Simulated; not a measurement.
# Mg2Cd2Ca, PBEsol with spin-orbit coupling: a self-consistent calculation at fixed positions

Program: an electronic-structure code (development build), plane waves with its own PAW datasets. The cell is a known structure type with other elements put in, at an estimated volume. It was generated, and needn't be a real material.

## Input

Lengths are in Å, energies in eV and positions fractional. Keys for the starting density, mixing and convergence are left out.

```yaml
crystal:
  lattice:
    - [4.321556, 0.0, 0.0]
    - [-2.160778, 3.74258, 0.0]
    - [0.0, 0.0, 7.070384]
  atoms:
    - { symbol: Mg, position: [0.3333, 0.6667, 0.2382] }
    - { symbol: Mg, position: [0.6667, 0.3333, 0.7618] }
    - { symbol: Cd, position: [0.3333, 0.6667, 0.6331] }
    - { symbol: Cd, position: [0.6667, 0.3333, 0.3669] }
    - { symbol: Ca, position: [0.0, 0.0, 0.0] }
kpoints:
  mp_grid: { grid: [5, 5, 3], shift: [0.0, 0.0, 0.5] }
magnetization:
  noncollinear: true
  spin_orbit: true
scf:
  occupations: { method: fermi_dirac, width: 0.0372 }
hamiltonian:
  pseudopotentials: { kind: paw_fr }
  xc: pbesol
basis:
  ecutwfc: 420
```

## Result

- Free energy: -21990.0196 eV per cell, -4398.0039 eV per atom (its zero depends on the PAW datasets)
- Energy extrapolated to zero smearing: -21990.0175 eV per cell
- Valence electrons: 70
- k-points at the start of the run: 24
- Spin: spinor wavefunctions, with every site's spin moment under 0.01 μB

Electrons near each atom are the smooth valence density's integral over a sphere (radii in Å: Mg 1.40, Cd 1.40, Ca 1.40). The spheres may overlap, only waves up to 11 Å⁻¹ are summed, and the values aren't ionic charges.

| Atom | Electrons |
|---|---|
| Mg 1 | 9.16 |
| Mg 2 | 9.16 |
| Cd 3 | 18.89 |
| Cd 4 | 18.89 |
| Ca 5 | 8.50 |

Long-wave Fourier components of the smooth valence density, as its integral over the cell times exp(-iG·r), in electrons:

| h k l | d, Å | Re | Im |
|---|---|---|---|
| 0 0 1 | 7.070 | -14.7 | 0.00 |
| 1 0 0 | 3.743 | -16.5 | 0.00 |
| 0 1 0 | 3.743 | -16.5 | 0.00 |
| 1 -1 0 | 3.743 | -16.5 | 0.00 |
| 0 0 2 | 3.535 | -11.7 | 0.00 |
| 1 0 1 | 3.308 | 20.6 | 0.00 |
| 1 0 -1 | 3.308 | 9.30 | 0.00 |
| 0 1 1 | 3.308 | 9.30 | 0.00 |
| 0 1 -1 | 3.308 | 20.6 | 0.00 |
| 1 -1 1 | 3.308 | 9.31 | 0.00 |
| 1 -1 -1 | 3.308 | 20.6 | 0.00 |
| 0 1 2 | 2.570 | 34.8 | 0.00 |
| 0 1 -2 | 2.570 | -9.51 | 0.00 |
| 1 0 2 | 2.570 | -9.51 | 0.00 |

This state isn't known to be the ground state.
